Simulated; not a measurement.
# CdAg2, a composed functional: a self-consistent calculation at fixed positions

Program: an electronic-structure code (development build), plane waves with its own PAW datasets. The cell is a known structure type with other elements put in, then strained and with its atoms displaced. It was generated, and needn't be a real material.

## Input

Lengths are in Å, energies in eV and positions fractional. Keys for the starting density, mixing and convergence are left out.

```yaml
crystal:
  lattice:
    - [0.007669, 3.629639, 0.013129]
    - [3.706309, 0.007669, -0.001554]
    - [1.85893, 1.802263, -4.525682]
  atoms:
    - { symbol: Cd, position: [0.038752, 0.981433, 0.995298] }
    - { symbol: Ag, position: [0.324907, 0.346021, 0.338564] }
    - { symbol: Ag, position: [0.63449, 0.68876, 0.687408] }
kpoints:
  mp_grid: { grid: [5, 5, 4], shift: [0.0, 0.0, 0.0] }
magnetization:
  spin_polarized: false
scf:
  occupations: { method: fermi_dirac }
  lower_state_search: "off"
hamiltonian:
  pseudopotentials: { kind: paw }
  xc:
    exchange: { pbe: { weight: 1.0, kappa: 0.739, mu: 0.2221 } }
    correlation: { pbe: { weight: 1.0, beta: 0.0304 } }
basis:
  ecutwfc: 420
```

## Result

- Free energy: -23491.5280 eV per cell, -7830.5093 eV per atom (its zero depends on the PAW datasets)
- Energy extrapolated to zero smearing: -23491.5107 eV per cell
- Valence electrons: 58
- k-points at the start of the run: 51
- Spin: not polarised

Electrons near each atom are the smooth valence density's integral over a sphere (radii in Å: Cd 1.40, Ag 1.40). The spheres may overlap, only waves up to 11 Å⁻¹ are summed, and the values aren't ionic charges.

| Atom | Electrons |
|---|---|
| Cd 1 | 18.74 |
| Ag 2 | 18.00 |
| Ag 3 | 18.02 |

Long-wave Fourier components of the smooth valence density, as its integral over the cell times exp(-iG·r), in electrons:

| h k l | d, Å | Re | Im |
|---|---|---|---|
| 0 0 1 | 4.531 | 2.21 | 1.66 |
| 0 1 1 | 3.432 | -0.91 | 5.11 |
| 0 1 0 | 3.429 | 1.49 | 3.13 |
| 1 0 0 | 3.378 | -1.24 | -5.47 |
| 1 0 1 | 3.361 | 1.10 | -3.67 |
| 1 1 1 | 2.599 | 34.4 | -2.59 |
| 1 -1 0 | 2.588 | 32.8 | 0.99 |
| 0 1 2 | 2.343 | 30.2 | -3.49 |
| 0 1 -1 | 2.341 | 31.2 | 0.40 |
| 1 0 -1 | 2.330 | 30.1 | 1.21 |
| 1 0 2 | 2.314 | 30.6 | -2.70 |
| 0 0 2 | 2.266 | -0.62 | 2.49 |
| 1 1 0 | 2.259 | 1.56 | -1.51 |
| 1 -1 -1 | 2.253 | 3.11 | -6.22 |

This state isn't known to be the ground state.
